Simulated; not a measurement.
# Y2BaNiO5, PBE +U: a self-consistent calculation at fixed positions

Program: an electronic-structure code (development build), plane waves with its own PAW datasets. The cell is strained, with displaced atoms. It was generated, and needn't be a real material.

## Input

Lengths are in Å, energies in eV and positions fractional. Keys for the starting density, mixing and convergence are left out.

```yaml
crystal:
  lattice:
    - [0.010565, 5.839077, -0.038555]
    - [3.812164, 0.006894, -0.008036]
    - [1.923481, 2.960921, -5.734889]
  atoms:
    - { symbol: "Y", position: [0.713655, 0.204481, 0.588306] }
    - { symbol: "Y", position: [0.283911, 0.80457, 0.410532] }
    - { symbol: Ba, position: [0.010587, 0.02324, 0.996425] }
    - { symbol: Ni, position: [0.499082, 0.520724, 0.981372], spin: 2.0 }
    - { symbol: O, position: [0.105555, 0.328796, 0.301589] }
    - { symbol: O, position: [0.594564, 0.321297, 0.312985] }
    - { symbol: O, position: [0.878498, 0.664373, 0.709736] }
    - { symbol: O, position: [0.406686, 0.642169, 0.706042] }
    - { symbol: O, position: [0.492028, 0.993627, 4.0e-05] }
kpoints:
  mp_grid: { grid: [4, 5, 3], shift: [0.5, 0.5, 0.5] }
magnetization:
  spin_polarized: true
scf:
  occupations: { method: fermi_dirac, width: 0.0267 }
  lower_state_search: "off"
hamiltonian:
  pseudopotentials: { kind: paw }
  xc: pbe
  hubbard:
    projectors: all-electron-ortho-atomic
    sites: [{ species: Ni, l: d, u: 4.56, j: 0.98 }]
basis:
  ecutwfc: 420
```

## Result

- Free energy: -22334.8689 eV per cell, -2481.6521 eV per atom (its zero depends on the PAW datasets)
- Energy extrapolated to zero smearing: -22334.8689 eV per cell
- Valence electrons: 80
- k-points at the start of the run: 30
- Spin: collinear
- Total spin moment of the cell: about 2.0 μB

Electrons near each atom are the smooth valence density's integral over a sphere (radii in Å: Y 1.40, Ba 1.40, Ni 1.38, O 0.95). The spheres may overlap, only waves up to 11 Å⁻¹ are summed, and the values aren't ionic charges. The spin moments are the program's own, from other spheres that don't overlap.

| Atom | Electrons | Spin moment, μB |
|---|---|---|
| Y 1 | 9.08 | 0.00 |
| Y 2 | 8.96 | 0.01 |
| Ba 3 | 7.36 | 0.00 |
| Ni 4 | 17.88 | 1.58 |
| O 5 | 5.68 | 0.04 |
| O 6 | 5.64 | 0.04 |
| O 7 | 5.69 | 0.06 |
| O 8 | 5.67 | 0.06 |
| O 9 | 5.78 | 0.06 |

Eigenvalues of the Hubbard occupation matrices (spin up; spin down):

- Ni 4 3d: 0.99 0.99 0.99 1.00 1.00; 0.15 0.20 0.99 0.99 0.99

Long-wave Fourier components of the smooth valence density, as its integral over the cell times exp(-iG·r), in electrons:

| h k l | d, Å | Re | Im |
|---|---|---|---|
| 0 0 1 | 5.711 | 7.57 | 2.35 |
| 1 0 1 | 5.227 | -20.8 | -3.33 |
| 1 0 0 | 5.171 | -19.5 | -0.35 |
| 0 1 1 | 3.621 | -15.1 | -0.48 |
| 0 1 0 | 3.611 | -11.2 | 0.53 |
| 1 0 2 | 3.209 | -5.18 | -3.77 |
| 1 1 1 | 3.197 | 1.69 | -1.05 |
| 1 -1 0 | 3.187 | 2.99 | 1.80 |
| 1 0 -1 | 3.170 | -5.22 | 1.16 |
| 2 0 1 | 2.919 | 13.1 | 2.02 |
| 0 0 2 | 2.856 | 10.5 | 4.57 |
| 1 1 2 | 2.803 | 19.8 | 0.49 |
| 1 -1 1 | 2.787 | 18.6 | 5.19 |
| 1 -1 -1 | 2.779 | 19.9 | -0.38 |

This state isn't known to be the ground state.
